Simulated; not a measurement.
# F6AuSn, r2SCAN: a self-consistent calculation at fixed positions

Program: an electronic-structure code (development build), plane waves with its own PAW datasets. The cell is a known structure type with other elements put in, then strained and with its atoms displaced. It was generated, and needn't be a real material.

## Input

Lengths are in Å, energies in eV and positions fractional. Keys for the starting density, mixing and convergence are left out.

```yaml
crystal:
  lattice:
    - [2.683077, 4.645167, -0.001531]
    - [-2.685246, 4.646419, 0.005743]
    - [-2.691055, 1.551404, 4.835331]
  atoms:
    - { symbol: F, position: [0.379327, 0.589416, 0.247851] }
    - { symbol: F, position: [0.994642, 0.176053, 0.251036] }
    - { symbol: F, position: [0.814544, 0.774728, 0.233087] }
    - { symbol: F, position: [0.570151, 0.469103, 0.73328] }
    - { symbol: F, position: [0.958494, 0.850057, 0.734544] }
    - { symbol: F, position: [0.217468, 0.246918, 0.731939] }
    - { symbol: Au, position: [0.466349, 0.043804, 0.509336] }
    - { symbol: Sn, position: [0.0141, 0.980377, 0.998921] }
kpoints:
  mp_grid: { grid: [4, 5, 4], shift: [0.0, 0.5, 0.5] }
magnetization:
  spin_polarized: false
scf:
  occupations: { method: fermi_dirac }
  lower_state_search: "off"
hamiltonian:
  pseudopotentials: { kind: paw }
  xc: r2scan
basis:
  ecutwfc: 500
```

## Result

- Free energy: -24057.0312 eV per cell, -3007.1289 eV per atom (its zero depends on the PAW datasets)
- Energy extrapolated to zero smearing: -24056.9281 eV per cell
- Valence electrons: 75
- k-points at the start of the run: 40
- Spin: not polarised

Electrons near each atom are the smooth valence density's integral over a sphere (radii in Å: F 0.96, Au 1.40, Sn 1.40). The spheres may overlap, only waves up to 11 Å⁻¹ are summed, and the values aren't ionic charges.

| Atom | Electrons |
|---|---|
| F 1 | 6.78 |
| F 2 | 6.65 |
| F 3 | 6.70 |
| F 4 | 6.63 |
| F 5 | 6.69 |
| F 6 | 6.65 |
| Au 7 | 17.32 |
| Sn 8 | 12.53 |

Long-wave Fourier components of the smooth valence density, as its integral over the cell times exp(-iG·r), in electrons:

| h k l | d, Å | Re | Im |
|---|---|---|---|
| 0 0 1 | 4.831 | -5.99 | 0.85 |
| 0 1 1 | 4.431 | 2.71 | 6.39 |
| 1 0 0 | 4.423 | 1.60 | -4.08 |
| 1 1 0 | 4.423 | 1.55 | 3.28 |
| 1 0 -1 | 3.915 | 19.5 | 6.17 |
| 1 1 1 | 3.913 | 18.8 | -2.69 |
| 0 1 0 | 3.908 | 18.9 | -1.08 |
| 0 1 2 | 2.862 | 21.9 | -4.09 |
| 1 1 -1 | 2.856 | 21.5 | 1.70 |
| 1 0 1 | 2.855 | 21.5 | -0.40 |
| 1 -1 -1 | 2.684 | 1.69 | -0.36 |
| 1 2 1 | 2.683 | 1.79 | -2.27 |
| 2 1 0 | 2.682 | 7.63 | 2.65 |
| 1 0 -2 | 2.462 | -7.33 | -3.15 |

This state isn't known to be the ground state.
